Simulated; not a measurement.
# FeZn15S16, r2SCAN: a self-consistent calculation at fixed positions

Program: an electronic-structure code (development build), plane waves with its own PAW datasets. The cell is a crystal's, with a point defect. It was generated, and needn't be a real material.

## Input

Lengths are in Å, energies in eV and positions fractional. Keys for the starting density, mixing and convergence are left out.

```yaml
crystal:
  lattice:
    - [-5.36933766, 5.36933766, 5.36933766]
    - [5.36933766, -5.36933766, 5.36933766]
    - [5.36933766, 5.36933766, -5.36933766]
  atoms:
    - { symbol: Fe, position: [0.0, 0.0, 0.0], spin: 4.0 }
    - { symbol: Zn, position: [0.0, 0.25, 0.75] }
    - { symbol: Zn, position: [0.0, 0.5, 0.5] }
    - { symbol: Zn, position: [0.0, 0.75, 0.25] }
    - { symbol: Zn, position: [0.25, 0.0, 0.75] }
    - { symbol: Zn, position: [0.25, 0.25, 0.5] }
    - { symbol: Zn, position: [0.25, 0.5, 0.25] }
    - { symbol: Zn, position: [0.25, 0.75, 0.0] }
    - { symbol: Zn, position: [0.5, 0.0, 0.5] }
    - { symbol: Zn, position: [0.5, 0.25, 0.25] }
    - { symbol: Zn, position: [0.5, 0.5, 0.0] }
    - { symbol: Zn, position: [0.5, 0.75, 0.75] }
    - { symbol: Zn, position: [0.75, 0.0, 0.25] }
    - { symbol: Zn, position: [0.75, 0.25, 0.0] }
    - { symbol: Zn, position: [0.75, 0.5, 0.75] }
    - { symbol: Zn, position: [0.75, 0.75, 0.5] }
    - { symbol: S, position: [0.249377704, 0.249377704, 0.249377704] }
    - { symbol: S, position: [0.25, 0.5, 0.0] }
    - { symbol: S, position: [0.25, 0.75, 0.75] }
    - { symbol: S, position: [0.25, 0.0, 0.5] }
    - { symbol: S, position: [0.5, 0.25, 0.0] }
    - { symbol: S, position: [0.5, 0.5, 0.75] }
    - { symbol: S, position: [0.5, 0.75, 0.5] }
    - { symbol: S, position: [0.5, 0.0, 0.25] }
    - { symbol: S, position: [0.75, 0.25, 0.75] }
    - { symbol: S, position: [0.75, 0.5, 0.5] }
    - { symbol: S, position: [0.75, 0.75, 0.25] }
    - { symbol: S, position: [0.750622296, 0.0, 0.0] }
    - { symbol: S, position: [0.0, 0.25, 0.5] }
    - { symbol: S, position: [0.0, 0.5, 0.25] }
    - { symbol: S, position: [0.0, 0.750622296, 0.0] }
    - { symbol: S, position: [0.0, 0.0, 0.750622296] }
kpoints:
  mp_grid: { grid: [3, 3, 3], shift: [0.5, 0.5, 0.5] }
magnetization:
  spin_polarized: true
scf:
  occupations: { method: fermi_dirac, width: 0.0139 }
hamiltonian:
  pseudopotentials: { kind: paw }
  xc: r2scan
basis:
  ecutwfc: 500
total_charge: 2
```

## Result

- Free energy: -68906.5603 eV per cell, -2153.3300 eV per atom (its zero depends on the PAW datasets)
- Energy extrapolated to zero smearing: -68906.5593 eV per cell
- Valence electrons: 290
- k-points at the start of the run: 4
- Spin: collinear

Electrons near each atom are the smooth valence density's integral over a sphere (radii in Å: Fe 1.40, Zn 1.40, S 1.32). The spheres may overlap, only waves up to 11 Å⁻¹ are summed, and the values aren't ionic charges. The spin moments are the program's own, from other spheres that don't overlap.

| Atom | Electrons | Spin moment, μB |
|---|---|---|
| Fe 1 | 15.34 | 3.68 |
| Zn 2 | 11.48 | 0.00 |
| Zn 3 | 11.49 | -0.01 |
| Zn 4 | 11.48 | 0.00 |
| Zn 5 | 11.48 | 0.00 |
| Zn 6 | 11.48 | 0.00 |
| Zn 7 | 11.48 | 0.00 |
| Zn 8 | 11.48 | 0.00 |
| Zn 9 | 11.49 | -0.01 |
| Zn 10 | 11.48 | 0.00 |
| Zn 11 | 11.49 | -0.01 |
| Zn 12 | 11.48 | 0.00 |
| Zn 13 | 11.48 | 0.00 |
| Zn 14 | 11.48 | 0.00 |
| Zn 15 | 11.48 | 0.00 |
| Zn 16 | 11.48 | 0.00 |
| S 17 | 5.46 | 0.09 |
| S 18 | 5.45 | -0.03 |
| S 19 | 5.45 | -0.03 |
| S 20 | 5.45 | -0.03 |
| S 21 | 5.45 | -0.03 |
| S 22 | 5.45 | -0.03 |
| S 23 | 5.45 | -0.03 |
| S 24 | 5.45 | -0.03 |
| S 25 | 5.45 | -0.03 |
| S 26 | 5.45 | -0.03 |
| S 27 | 5.45 | -0.03 |
| S 28 | 5.46 | 0.09 |
| S 29 | 5.45 | -0.03 |
| S 30 | 5.45 | -0.03 |
| S 31 | 5.46 | 0.09 |
| S 32 | 5.46 | 0.09 |

Long-wave Fourier components of the smooth valence density, as its integral over the cell times exp(-iG·r), in electrons:

| h k l | d, Å | Re | Im |
|---|---|---|---|
| 0 0 1 | 7.593 | 3.71 | 0.00 |
| 0 1 0 | 7.593 | 3.71 | 0.00 |
| 0 1 -1 | 7.593 | 3.71 | 0.00 |
| 1 0 0 | 7.593 | 3.71 | 0.00 |
| 1 0 -1 | 7.593 | 3.71 | 0.00 |
| 1 -1 0 | 7.593 | 3.71 | 0.00 |
| 1 1 -1 | 5.369 | 3.61 | 0.00 |
| 1 -1 1 | 5.369 | 3.61 | 0.00 |
| 1 -1 -1 | 5.369 | 3.61 | 0.00 |
| 0 2 -1 | 4.384 | 3.36 | 0.12 |
| 1 1 0 | 4.384 | 3.36 | -0.12 |
| 1 1 -2 | 4.384 | 3.36 | -0.12 |
| 2 0 -1 | 4.384 | 3.36 | 0.12 |
| 2 -1 0 | 4.384 | 3.36 | 0.12 |

This state isn't known to be the ground state.
